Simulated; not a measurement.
# Hf2V4, PBE: a self-consistent calculation at fixed positions

Program: an electronic-structure code (development build), plane waves with its own PAW datasets. The cell is strained, with displaced atoms. It was generated, and needn't be a real material.

## Input

Lengths are in Å, energies in eV and positions fractional. Keys for the starting density, mixing and convergence are left out.

```yaml
crystal:
  lattice:
    - [0.006391, 3.610881, 3.601841]
    - [3.618073, -0.029004, 3.637236]
    - [3.617668, 3.645872, -0.028599]
  atoms:
    - { symbol: Hf, position: [0.012617, 0.931478, 0.049126] }
    - { symbol: Hf, position: [0.289015, 0.183988, 0.224835] }
    - { symbol: V, position: [0.602614, 0.597446, 0.653754] }
    - { symbol: V, position: [0.15282, 0.557576, 0.649542] }
    - { symbol: V, position: [0.618415, 0.63803, 0.106858] }
    - { symbol: V, position: [0.6493, 0.079602, 0.552035] }
kpoints:
  mp_grid: { grid: [4, 4, 4], shift: [0.0, 0.0, 0.5] }
magnetization:
  spin_polarized: false
scf:
  occupations: { method: fermi_dirac }
  lower_state_search: "off"
hamiltonian:
  pseudopotentials: { kind: paw }
  xc: pbe
basis:
  ecutwfc: 420
```

## Result

- Free energy: -43091.1855 eV per cell, -7181.8643 eV per atom (its zero depends on the PAW datasets)
- Energy extrapolated to zero smearing: -43091.0316 eV per cell
- Valence electrons: 104
- k-points at the start of the run: 32
- Spin: not polarised

Electrons near each atom are the smooth valence density's integral over a sphere (radii in Å: Hf 1.40, V 1.40). The spheres may overlap, only waves up to 11 Å⁻¹ are summed, and the values aren't ionic charges.

| Atom | Electrons |
|---|---|
| Hf 1 | 24.21 |
| Hf 2 | 24.17 |
| V 3 | 12.58 |
| V 4 | 12.50 |
| V 5 | 12.56 |
| V 6 | 12.60 |

Long-wave Fourier components of the smooth valence density, as its integral over the cell times exp(-iG·r), in electrons:

| h k l | d, Å | Re | Im |
|---|---|---|---|
| 0 1 0 | 4.217 | 11.8 | 2.08 |
| 0 0 1 | 4.216 | 9.61 | -13.3 |
| 1 1 1 | 4.172 | 5.15 | 3.07 |
| 1 0 0 | 4.162 | -0.21 | -8.93 |
| 1 0 1 | 3.643 | 2.74 | -5.88 |
| 1 1 0 | 3.633 | -1.96 | 3.51 |
| 0 1 1 | 3.615 | -1.35 | -10.3 |
| 0 1 -1 | 2.595 | 25.3 | 23.8 |
| 1 1 2 | 2.568 | 25.1 | 8.09 |
| 1 2 1 | 2.565 | 27.2 | 13.2 |
| 1 -1 0 | 2.564 | 27.6 | -9.08 |
| 1 0 -1 | 2.560 | 27.6 | -3.75 |
| 2 1 1 | 2.550 | 30.3 | 3.28 |
| 1 0 2 | 2.206 | 12.0 | 18.1 |

This state isn't known to be the ground state.
